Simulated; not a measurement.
# Ru2AsSi2, a composed functional: a self-consistent calculation at fixed positions

Program: an electronic-structure code (development build), plane waves with its own PAW datasets. The cell is a known structure type with other elements put in, at an estimated volume. It was generated, and needn't be a real material.

## Input

Lengths are in Å, energies in eV and positions fractional. Keys for the starting density, mixing and convergence are left out.

```yaml
crystal:
  lattice:
    - [0.0, 3.967622, 0.0]
    - [3.967622, 0.0, 0.0]
    - [1.983811, 1.983811, -4.889502]
  atoms:
    - { symbol: Ru, position: [0.75, 0.25, 0.5] }
    - { symbol: Ru, position: [0.25, 0.75, 0.5] }
    - { symbol: As, position: [0.0, 0.0, 0.0] }
    - { symbol: Si, position: [0.377, 0.377, 0.246] }
    - { symbol: Si, position: [0.623, 0.623, 0.754] }
kpoints:
  mp_grid: { grid: [5, 5, 4], shift: [0.0, 0.0, 0.0] }
magnetization:
  spin_polarized: false
scf:
  occupations: { method: fermi_dirac }
  lower_state_search: "off"
hamiltonian:
  pseudopotentials: { kind: paw }
  xc: { exchange: r2scan, correlation: pbesol }
basis:
  ecutwfc: 500
```

## Result

- Free energy: -17948.6862 eV per cell, -3589.7372 eV per atom (its zero depends on the PAW datasets)
- Energy extrapolated to zero smearing: -17948.6294 eV per cell
- Valence electrons: 55
- k-points at the start of the run: 33
- Spin: not polarised

Electrons near each atom are the smooth valence density's integral over a sphere (radii in Å: Ru 1.40, As 1.40, Si 1.40). The spheres may overlap, only waves up to 11 Å⁻¹ are summed, and the values aren't ionic charges.

| Atom | Electrons |
|---|---|
| Ru 1 | 15.60 |
| Ru 2 | 15.60 |
| As 3 | 13.69 |
| Si 4 | 4.10 |
| Si 5 | 4.10 |

Long-wave Fourier components of the smooth valence density, as its integral over the cell times exp(-iG·r), in electrons:

| h k l | d, Å | Re | Im |
|---|---|---|---|
| 0 0 1 | 4.889 | -13.6 | 0.00 |
| 0 1 0 | 3.676 | 8.73 | 0.00 |
| 0 1 1 | 3.676 | 8.73 | 0.00 |
| 1 0 0 | 3.676 | 8.73 | 0.00 |
| 1 0 1 | 3.676 | 8.73 | 0.00 |
| 1 1 1 | 2.805 | -6.89 | 0.00 |
| 1 -1 0 | 2.805 | -6.89 | 0.00 |
| 0 1 2 | 2.519 | 9.66 | 0.00 |
| 0 1 -1 | 2.519 | 9.66 | 0.00 |
| 1 0 2 | 2.519 | 9.66 | 0.00 |
| 1 0 -1 | 2.519 | 9.66 | 0.00 |
| 0 0 2 | 2.445 | 23.2 | 0.00 |
| 1 1 0 | 2.433 | 24.0 | 0.00 |
| 1 1 2 | 2.433 | 24.0 | 0.00 |

This state isn't known to be the ground state.
